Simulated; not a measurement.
# Ti2Bi2Cu10, r2SCAN: a self-consistent calculation at fixed positions

Program: an electronic-structure code (development build), plane waves with its own PAW datasets. The cell is a known structure type with other elements put in, at an estimated volume. It was generated, and needn't be a real material.

## Input

Lengths are in Å, energies in eV and positions fractional. Keys for the starting density, mixing and convergence are left out.

```yaml
crystal:
  lattice:
    - [4.85136445, 0.0, 0.0]
    - [-2.42568173, 4.20140727, 0.0]
    - [-2.42568173, 1.40046942, 9.70184236]
  atoms:
    - { symbol: Ti, position: [0.0, 0.0, 0.0] }
    - { symbol: Ti, position: [0.5, 0.5, 0.5001] }
    - { symbol: Bi, position: [0.38966, 0.61034, 0.16908] }
    - { symbol: Bi, position: [0.61034, 0.38966, 0.83092] }
    - { symbol: Cu, position: [0.16594, 0.83406, 0.49782] }
    - { symbol: Cu, position: [0.83406, 0.16594, 0.50218] }
    - { symbol: Cu, position: [0.69767, 0.30233, 0.09291] }
    - { symbol: Cu, position: [0.30233, 0.69767, 0.90709] }
    - { symbol: Cu, position: [0.43144, 0.06816, 0.29502] }
    - { symbol: Cu, position: [0.93184, 0.06826, 0.29502] }
    - { symbol: Cu, position: [0.93174, 0.56856, 0.29502] }
    - { symbol: Cu, position: [0.06816, 0.43144, 0.70498] }
    - { symbol: Cu, position: [0.06826, 0.93184, 0.70498] }
    - { symbol: Cu, position: [0.56856, 0.93174, 0.70498] }
kpoints:
  mp_grid: { grid: [4, 4, 2], shift: [0.0, 0.0, 0.5] }
magnetization:
  spin_polarized: false
scf:
  occupations: { method: fermi_dirac }
  lower_state_search: "off"
hamiltonian:
  pseudopotentials: { kind: paw }
  xc: r2scan
basis:
  ecutwfc: 500
```

## Result

- Free energy: -96140.8480 eV per cell, -6867.2034 eV per atom (its zero depends on the PAW datasets)
- Energy extrapolated to zero smearing: -96140.7110 eV per cell
- Valence electrons: 244
- k-points at the start of the run: 16
- Spin: not polarised

Electrons near each atom are the smooth valence density's integral over a sphere (radii in Å: Ti 1.40, Bi 1.40, Cu 1.40). The spheres may overlap, only waves up to 11 Å⁻¹ are summed, and the values aren't ionic charges.

| Atom | Electrons |
|---|---|
| Ti 1 | 10.50 |
| Ti 2 | 10.47 |
| Bi 3 | 13.09 |
| Bi 4 | 13.09 |
| Cu 5 | 18.92 |
| Cu 6 | 18.92 |
| Cu 7 | 18.84 |
| Cu 8 | 18.84 |
| Cu 9 | 19.01 |
| Cu 10 | 19.02 |
| Cu 11 | 19.01 |
| Cu 12 | 19.01 |
| Cu 13 | 19.02 |
| Cu 14 | 19.01 |

Long-wave Fourier components of the smooth valence density, as its integral over the cell times exp(-iG·r), in electrons:

| h k l | d, Å | Re | Im |
|---|---|---|---|
| 0 0 1 | 9.702 | -23.5 | 0.01 |
| 0 0 2 | 4.851 | -31.6 | -0.01 |
| 0 1 0 | 4.158 | 19.9 | 0.00 |
| 1 0 0 | 4.158 | 19.9 | 0.00 |
| 1 -1 -1 | 4.158 | 19.8 | -0.01 |
| 0 1 1 | 4.037 | -41.7 | -0.01 |
| 1 0 -1 | 4.037 | -41.7 | 0.01 |
| 1 -1 0 | 4.037 | -41.7 | 0.00 |
| 0 1 -1 | 3.638 | -4.92 | 0.01 |
| 1 0 1 | 3.638 | -4.92 | -0.01 |
| 1 -1 -2 | 3.638 | -4.94 | 0.01 |
| 0 1 2 | 3.407 | -15.8 | 0.01 |
| 1 0 -2 | 3.407 | -15.8 | -0.01 |
| 1 -1 1 | 3.407 | -15.8 | 0.01 |

This state isn't known to be the ground state.
